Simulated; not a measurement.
# Ni2Ga4I2, r2SCAN with spin-orbit coupling: a self-consistent calculation at fixed positions

Program: an electronic-structure code (development build), plane waves with its own PAW datasets. The cell is a known structure type with other elements put in, at an estimated volume. It was generated, and needn't be a real material.

## Input

Lengths are in Å, energies in eV and positions fractional. Keys for the starting density, mixing and convergence are left out.

```yaml
crystal:
  lattice:
    - [4.366327, 0.0, 0.0]
    - [2.183163, -9.147205, 0.0]
    - [0.0, 0.0, -4.304873]
  atoms:
    - { symbol: Ni, position: [0.416, 0.168, 0.5] }
    - { symbol: Ni, position: [0.584, 0.832, 0.5] }
    - { symbol: Ga, position: [0.0, 0.0, 0.5] }
    - { symbol: I, position: [0.136, 0.728, 0.0] }
    - { symbol: I, position: [0.864, 0.272, 0.0] }
    - { symbol: Ga, position: [0.288, 0.424, 0.5] }
    - { symbol: Ga, position: [0.712, 0.576, 0.5] }
    - { symbol: Ga, position: [0.5, 0.0, 0.0] }
kpoints:
  mp_grid: { grid: [4, 2, 4], shift: [0.0, 0.0, 0.5] }
magnetization:
  noncollinear: true
  spin_orbit: true
scf:
  occupations: { method: fermi_dirac }
hamiltonian:
  pseudopotentials: { kind: paw_fr }
  xc: r2scan
basis:
  ecutwfc: 500
```

## Result

- Free energy: -41868.5988 eV per cell, -5233.5749 eV per atom (its zero depends on the PAW datasets)
- Energy extrapolated to zero smearing: -41868.5297 eV per cell
- Valence electrons: 122
- k-points at the start of the run: 12
- Spin: spinor wavefunctions, with every site's spin moment under 0.01 μB

Electrons near each atom are the smooth valence density's integral over a sphere (radii in Å: Ni 1.38, Ga 1.40, I 1.40). The spheres may overlap, only waves up to 11 Å⁻¹ are summed, and the values aren't ionic charges.

| Atom | Electrons |
|---|---|
| Ni 1 | 17.48 |
| Ni 2 | 17.48 |
| Ga 3 | 11.85 |
| I 4 | 15.03 |
| I 5 | 15.03 |
| Ga 6 | 11.95 |
| Ga 7 | 11.95 |
| Ga 8 | 11.85 |

Long-wave Fourier components of the smooth valence density, as its integral over the cell times exp(-iG·r), in electrons:

| h k l | d, Å | Re | Im |
|---|---|---|---|
| 0 1 0 | 9.147 | 15.5 | 0.00 |
| 0 2 0 | 4.574 | -7.66 | 0.00 |
| 0 0 1 | 4.305 | -26.9 | 0.00 |
| 1 1 0 | 4.247 | -15.1 | 0.00 |
| 1 0 0 | 4.247 | -15.1 | 0.00 |
| 0 1 1 | 3.895 | -0.07 | 0.00 |
| 0 1 -1 | 3.895 | -0.07 | 0.00 |
| 1 2 0 | 3.550 | -6.05 | 0.00 |
| 1 -1 0 | 3.550 | -6.04 | 0.00 |
| 0 2 1 | 3.135 | -16.7 | 0.00 |
| 0 2 -1 | 3.135 | -16.7 | 0.00 |
| 0 3 0 | 3.049 | -3.45 | 0.00 |
| 1 1 1 | 3.023 | 23.1 | 0.00 |
| 1 1 -1 | 3.023 | 23.1 | 0.00 |

This state isn't known to be the ground state.
